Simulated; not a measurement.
# O6CoReSr2, PBE: a self-consistent calculation at fixed positions

Program: an electronic-structure code (development build), plane waves with its own PAW datasets. The cell is strained, with displaced atoms. It was generated, and needn't be a real material.

## Input

Lengths are in Å, energies in eV and positions fractional. Keys for the starting density, mixing and convergence are left out.

```yaml
crystal:
  lattice:
    - [-0.034296, 5.317478, -0.090223]
    - [5.592337, -0.034296, 0.000732]
    - [2.778498, 2.706071, -4.002032]
  atoms:
    - { symbol: O, position: [0.199349, 0.291131, 0.018143] }
    - { symbol: O, position: [0.287512, 0.794851, 0.9921] }
    - { symbol: O, position: [0.77452, 0.713674, 0.987775] }
    - { symbol: O, position: [0.691238, 0.221426, 0.014406] }
    - { symbol: Co, position: [0.997046, 0.996061, 0.008818] }
    - { symbol: Re, position: [0.536322, 0.499895, 0.971253] }
    - { symbol: Sr, position: [0.730086, 0.248663, 0.520007] }
    - { symbol: Sr, position: [0.251414, 0.753755, 0.495782] }
    - { symbol: O, position: [0.260323, 0.266167, 0.452798] }
    - { symbol: O, position: [0.763159, 0.748608, 0.49391] }
kpoints:
  mp_grid: { grid: [4, 4, 5], shift: [0.0, 0.5, 0.0] }
magnetization:
  spin_polarized: false
scf:
  occupations: { method: fermi_dirac }
  lower_state_search: "off"
hamiltonian:
  pseudopotentials: { kind: paw }
  xc: pbe
basis:
  ecutwfc: 420
```

## Result

- Free energy: -26491.2250 eV per cell, -2649.1225 eV per atom (its zero depends on the PAW datasets)
- Energy extrapolated to zero smearing: -26491.1157 eV per cell
- Valence electrons: 88
- k-points at the start of the run: 40
- Spin: not polarised

Electrons near each atom are the smooth valence density's integral over a sphere (radii in Å: O 0.95, Co 1.39, Re 1.40, Sr 1.40). The spheres may overlap, only waves up to 11 Å⁻¹ are summed, and the values aren't ionic charges.

| Atom | Electrons |
|---|---|
| O 1 | 5.73 |
| O 2 | 5.70 |
| O 3 | 5.82 |
| O 4 | 5.89 |
| Co 5 | 17.14 |
| Re 6 | 15.24 |
| Sr 7 | 8.12 |
| Sr 8 | 8.11 |
| O 9 | 5.74 |
| O 10 | 5.78 |

Long-wave Fourier components of the smooth valence density, as its integral over the cell times exp(-iG·r), in electrons:

| h k l | d, Å | Re | Im |
|---|---|---|---|
| 0 1 1 | 4.566 | 1.94 | -2.46 |
| 0 1 0 | 4.566 | 3.08 | 0.30 |
| 1 0 1 | 4.481 | 1.08 | -0.28 |
| 1 0 0 | 4.345 | 2.53 | 2.42 |
| 0 0 1 | 3.956 | 22.2 | -0.44 |
| 1 -1 0 | 3.877 | 20.7 | -3.73 |
| 1 1 1 | 3.829 | 20.9 | -0.72 |
| 1 -1 1 | 2.803 | 19.1 | -2.37 |
| 0 2 1 | 2.796 | 21.5 | 2.73 |
| 1 1 2 | 2.785 | 19.1 | -2.50 |
| 1 -1 -1 | 2.736 | 17.1 | -0.07 |
| 1 1 0 | 2.719 | 17.5 | -0.18 |
| 2 0 1 | 2.658 | 19.9 | -3.36 |
| 1 0 2 | 2.394 | 6.52 | -1.35 |

This state isn't known to be the ground state.
